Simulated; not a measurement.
# Cs2Zn2Sb2, a composed functional: a self-consistent calculation at fixed positions

Program: an electronic-structure code (development build), plane waves with its own PAW datasets. The cell is a known structure type with other elements put in, at an estimated volume. It was generated, and needn't be a real material.

## Input

Lengths are in Å, energies in eV and positions fractional. Keys for the starting density, mixing and convergence are left out.

```yaml
crystal:
  lattice:
    - [4.7972, 0.0, 0.0]
    - [-2.3986, 4.154502, 0.0]
    - [0.0, 0.0, 11.094846]
  atoms:
    - { symbol: Cs, position: [0.0, 0.0, 0.0] }
    - { symbol: Cs, position: [0.0, 0.0, 0.5] }
    - { symbol: Zn, position: [0.3333, 0.6667, 0.75] }
    - { symbol: Zn, position: [0.6666, 0.3333, 0.25] }
    - { symbol: Sb, position: [0.3333, 0.6667, 0.25] }
    - { symbol: Sb, position: [0.6666, 0.3333, 0.75] }
kpoints:
  mp_grid: { grid: [4, 4, 2], shift: [0.0, 0.0, 0.5] }
magnetization:
  spin_polarized: false
scf:
  occupations: { method: gaussian, width: 0.2994 }
  lower_state_search: "off"
hamiltonian:
  pseudopotentials: { kind: paw }
  xc: { exchange: slater, correlation: vwn5 }
basis:
  ecutwfc: 420
```

## Result

- Free energy: -30178.6296 eV per cell, -5029.7716 eV per atom (its zero depends on the PAW datasets)
- Energy extrapolated to zero smearing: -30178.5908 eV per cell
- Valence electrons: 72
- k-points at the start of the run: 7
- Spin: not polarised

Electrons near each atom are the smooth valence density's integral over a sphere (radii in Å: Cs 1.40, Zn 1.40, Sb 1.40). The spheres may overlap, only waves up to 11 Å⁻¹ are summed, and the values aren't ionic charges.

| Atom | Electrons |
|---|---|
| Cs 1 | 6.69 |
| Cs 2 | 6.69 |
| Zn 3 | 11.08 |
| Zn 4 | 11.08 |
| Sb 5 | 13.12 |
| Sb 6 | 13.12 |

Long-wave Fourier components of the smooth valence density, as its integral over the cell times exp(-iG·r), in electrons:

| h k l | d, Å | Re | Im |
|---|---|---|---|
| 0 0 2 | 5.547 | -34.0 | 0.00 |
| 0 1 0 | 4.154 | -11.2 | 0.00 |
| 1 0 0 | 4.154 | -11.2 | -0.01 |
| 1 -1 0 | 4.154 | -11.2 | -0.01 |
| 0 1 1 | 3.891 | 2.21 | 0.00 |
| 0 1 -1 | 3.891 | -2.21 | 0.00 |
| 1 0 1 | 3.891 | -2.21 | 0.00 |
| 1 0 -1 | 3.891 | 2.21 | 0.00 |
| 1 -1 1 | 3.891 | 2.21 | 0.00 |
| 1 -1 -1 | 3.891 | -2.21 | 0.00 |
| 0 1 2 | 3.325 | 25.8 | 0.00 |
| 0 1 -2 | 3.325 | 25.8 | 0.00 |
| 1 0 2 | 3.325 | 25.8 | 0.01 |
| 1 0 -2 | 3.325 | 25.8 | 0.01 |

This state isn't known to be the ground state.
